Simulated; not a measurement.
# Ni4Ho4, PBE: a self-consistent calculation at fixed positions

Program: an electronic-structure code (development build), plane waves with its own PAW datasets. The cell matches entry 1527413 of the Crystallography Open Database, at 1.010 times its volume per atom.

## Input

Lengths are in Å, energies in eV and positions fractional. Keys for the starting density, mixing and convergence are left out.

```yaml
crystal:
  lattice:
    - [7.03377374, 0.0, 0.0]
    - [0.0, 4.15404041, 0.0]
    - [0.0, 0.0, 5.44841532]
  atoms:
    - { symbol: Ni, position: [0.027, 0.25, 0.615], spin: 2.0 }
    - { symbol: Ni, position: [0.473, 0.75, 0.115], spin: -2.0 }
    - { symbol: Ni, position: [0.527, 0.25, 0.885], spin: 2.0 }
    - { symbol: Ni, position: [0.973, 0.75, 0.385], spin: -2.0 }
    - { symbol: Ho, position: [0.181, 0.25, 0.128], spin: 4.0 }
    - { symbol: Ho, position: [0.319, 0.75, 0.628], spin: -4.0 }
    - { symbol: Ho, position: [0.681, 0.25, 0.372], spin: 4.0 }
    - { symbol: Ho, position: [0.819, 0.75, 0.872], spin: -4.0 }
kpoints:
  mp_grid: { grid: [3, 4, 4], shift: [0.5, 0.0, 0.0] }
magnetization:
  spin_polarized: true
scf:
  occupations: { method: fermi_dirac, width: 0.1131 }
hamiltonian:
  pseudopotentials: { kind: paw }
  xc: pbe
basis:
  ecutwfc: 420
```

## Result

- Free energy: -68639.0955 eV per cell, -8579.8869 eV per atom (its zero depends on the PAW datasets)
- Energy extrapolated to zero smearing: -68638.8065 eV per cell
- Valence electrons: 156
- k-points at the start of the run: 26 (the crystal's symmetry wasn't imposed)
- Spin: collinear
- Total spin moment of the cell: about 0.0 μB

Electrons near each atom are the smooth valence density's integral over a sphere (radii in Å: Ni 1.38, Ho 1.40). The spheres may overlap, only waves up to 11 Å⁻¹ are summed, and the values aren't ionic charges. The spin moments are the program's own, from other spheres that don't overlap.

| Atom | Electrons | Spin moment, μB |
|---|---|---|
| Ni 1 | 17.67 | -0.01 |
| Ni 2 | 17.67 | 0.01 |
| Ni 3 | 17.67 | -0.01 |
| Ni 4 | 17.67 | 0.01 |
| Ho 5 | 18.91 | 3.64 |
| Ho 6 | 18.91 | -3.64 |
| Ho 7 | 18.91 | 3.64 |
| Ho 8 | 18.91 | -3.64 |

Long-wave Fourier components of the smooth valence density, as its integral over the cell times exp(-iG·r), in electrons:

| h k l | d, Å | Re | Im |
|---|---|---|---|
| 1 0 1 | 4.307 | -27.0 | 0.00 |
| 1 0 -1 | 4.307 | -27.0 | 0.00 |
| 2 0 0 | 3.517 | 16.6 | 0.00 |
| 0 1 1 | 3.303 | -3.64 | 0.00 |
| 0 1 -1 | 3.303 | 3.64 | 0.00 |
| 1 1 1 | 2.990 | -27.1 | 0.00 |
| 1 1 -1 | 2.990 | -27.1 | 0.00 |
| 1 -1 1 | 2.990 | 27.1 | 0.00 |
| 1 -1 -1 | 2.990 | 27.1 | 0.00 |
| 2 0 1 | 2.955 | -17.4 | 0.00 |
| 2 0 -1 | 2.955 | 17.4 | 0.00 |
| 0 0 2 | 2.724 | 4.42 | 0.00 |
| 2 1 0 | 2.684 | -55.0 | 0.00 |
| 2 -1 0 | 2.684 | 55.0 | 0.00 |

This state isn't known to be the ground state. An open f shell has many self-consistent states, and a run often ends in a higher one.
